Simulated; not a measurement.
# CdHgO2, BLYP: a self-consistent calculation at fixed positions

Program: an electronic-structure code (development build), plane waves with its own PAW datasets. The cell is strained, with displaced atoms. It was generated, and needn't be a real material.

## Input

Lengths are in Å, energies in eV and positions fractional. Keys for the starting density, mixing and convergence are left out.

```yaml
crystal:
  lattice:
    - [2.942626, 1.703851, 0.0365]
    - [2.997197, -1.797643, 0.020676]
    - [0.072745, -0.028972, -5.795534]
  atoms:
    - { symbol: Cd, position: [0.024231, 0.994914, 0.010567] }
    - { symbol: Hg, position: [0.475276, 0.529229, 0.506286] }
    - { symbol: O, position: [0.317756, 0.363044, 0.192783] }
    - { symbol: O, position: [0.670092, 0.681503, 0.802133] }
kpoints:
  mp_grid: { grid: [6, 6, 3], shift: [0.5, 0.5, 0.0] }
magnetization:
  spin_polarized: false
scf:
  occupations: { method: fermi_dirac, width: 0.0573 }
  lower_state_search: "off"
hamiltonian:
  pseudopotentials: { kind: paw }
  xc: blyp
basis:
  ecutwfc: 420
```

## Result

- Free energy: -23247.2026 eV per cell, -5811.8006 eV per atom (its zero depends on the PAW datasets)
- Energy extrapolated to zero smearing: -23247.2026 eV per cell
- Valence electrons: 52
- k-points at the start of the run: 54
- Spin: not polarised

Electrons near each atom are the smooth valence density's integral over a sphere (radii in Å: Cd 1.40, Hg 1.40, O 0.95). The spheres may overlap, only waves up to 11 Å⁻¹ are summed, and the values aren't ionic charges.

| Atom | Electrons |
|---|---|
| Cd 1 | 18.77 |
| Hg 2 | 18.72 |
| O 3 | 5.63 |
| O 4 | 5.62 |

Long-wave Fourier components of the smooth valence density, as its integral over the cell times exp(-iG·r), in electrons:

| h k l | d, Å | Re | Im |
|---|---|---|---|
| 0 0 1 | 5.796 | 4.13 | -0.42 |
| 0 1 0 | 3.057 | -3.65 | 3.41 |
| 1 0 0 | 2.975 | -2.94 | -4.09 |
| 1 1 0 | 2.969 | 21.1 | -1.49 |
| 0 0 2 | 2.898 | 18.3 | -2.91 |
| 0 1 1 | 2.715 | 15.6 | -1.95 |
| 0 1 -1 | 2.693 | 28.6 | -1.20 |
| 1 0 -1 | 2.654 | 28.9 | 1.22 |
| 1 1 1 | 2.645 | 6.18 | -1.99 |
| 1 1 -1 | 2.639 | -6.67 | 0.15 |
| 1 0 1 | 2.639 | 14.9 | -1.81 |
| 0 1 2 | 2.114 | 0.86 | 1.31 |
| 0 1 -2 | 2.093 | 7.36 | 1.47 |
| 1 0 -2 | 2.083 | 7.48 | -2.07 |

This state isn't known to be the ground state.
